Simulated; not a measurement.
# Cu2C2O6, PBE +U: a self-consistent calculation at fixed positions

Program: an electronic-structure code (development build), plane waves with its own PAW datasets. The cell matches entry 9000104 of the Crystallography Open Database, at 1.031 times its volume per atom.

## Input

Lengths are in Å, energies in eV and positions fractional. Keys for the starting density, mixing and convergence are left out.

```yaml
crystal:
  lattice:
    - [2.42261391, 1.39870089, 5.21296405]
    - [-2.42261391, 1.39870089, 5.21296405]
    - [0.0, -2.79739168, 5.21296405]
  atoms:
    - { symbol: Cu, position: [0.0, 0.0, 0.0], spin: 1.0 }
    - { symbol: Cu, position: [0.5, 0.5, 0.5], spin: 1.0 }
    - { symbol: C, position: [0.25, 0.25, 0.25] }
    - { symbol: C, position: [0.75, 0.75, 0.75] }
    - { symbol: O, position: [0.5181, 0.9819, 0.25] }
    - { symbol: O, position: [0.25, 0.5181, 0.9819] }
    - { symbol: O, position: [0.9819, 0.25, 0.5181] }
    - { symbol: O, position: [0.4819, 0.0181, 0.75] }
    - { symbol: O, position: [0.75, 0.4819, 0.0181] }
    - { symbol: O, position: [0.0181, 0.75, 0.4819] }
kpoints:
  mp_grid: { grid: [5, 5, 5], shift: [0.0, 0.0, 0.0] }
magnetization:
  spin_polarized: true
scf:
  occupations: { method: gaussian, width: 0.0237 }
hamiltonian:
  pseudopotentials: { kind: paw }
  xc: pbe
  hubbard:
    projectors: atomic
    sites: [{ species: Cu, l: d, u: 2.17, j: 0.53 }]
basis:
  ecutwfc: 420
```

## Result

- Free energy: -17150.8596 eV per cell, -1715.0860 eV per atom (its zero depends on the PAW datasets)
- Energy extrapolated to zero smearing: -17150.8587 eV per cell
- Valence electrons: 82
- k-points at the start of the run: 63 (the crystal's symmetry wasn't imposed)
- Spin: collinear
- Total spin moment of the cell: about 2.0 μB

Electrons near each atom are the smooth valence density's integral over a sphere (radii in Å: Cu 1.40, C 1.06, O 0.95). The spheres may overlap, only waves up to 11 Å⁻¹ are summed, and the values aren't ionic charges. The spin moments are the program's own, from other spheres that don't overlap.

| Atom | Electrons | Spin moment, μB |
|---|---|---|
| Cu 1 | 18.18 | 0.56 |
| Cu 2 | 18.18 | 0.56 |
| C 3 | 5.78 | -0.01 |
| C 4 | 5.78 | -0.01 |
| O 5 | 5.88 | 0.10 |
| O 6 | 5.88 | 0.10 |
| O 7 | 5.88 | 0.10 |
| O 8 | 5.88 | 0.10 |
| O 9 | 5.88 | 0.10 |
| O 10 | 5.88 | 0.10 |

Long-wave Fourier components of the smooth valence density, as the integral over the cell of the density times exp(-iG·r), in electrons:

| h k l | d, Å | Re | Im |
|---|---|---|---|
| 1 1 0 | 3.697 | 18.7 | 0.00 |
| 0 1 1 | 3.697 | 18.7 | 0.00 |
| 1 0 1 | 3.697 | 18.7 | 0.00 |
| 1 2 1 | 2.861 | 38.7 | 0.00 |
| 2 1 1 | 2.861 | 38.7 | 0.00 |
| 1 1 2 | 2.861 | 38.7 | 0.00 |
| 2 2 2 | 2.607 | -0.40 | 0.00 |
| 0 1 -1 | 2.423 | 19.9 | 0.00 |
| 1 0 -1 | 2.423 | 19.9 | 0.00 |
| 1 -1 0 | 2.423 | 19.9 | 0.00 |
| 1 2 0 | 2.197 | -15.0 | 0.00 |
| 2 1 0 | 2.197 | 15.0 | 0.00 |
| 0 1 2 | 2.197 | -15.0 | 0.00 |
| 1 0 2 | 2.197 | 15.0 | 0.00 |

This state isn't known to be the ground state.
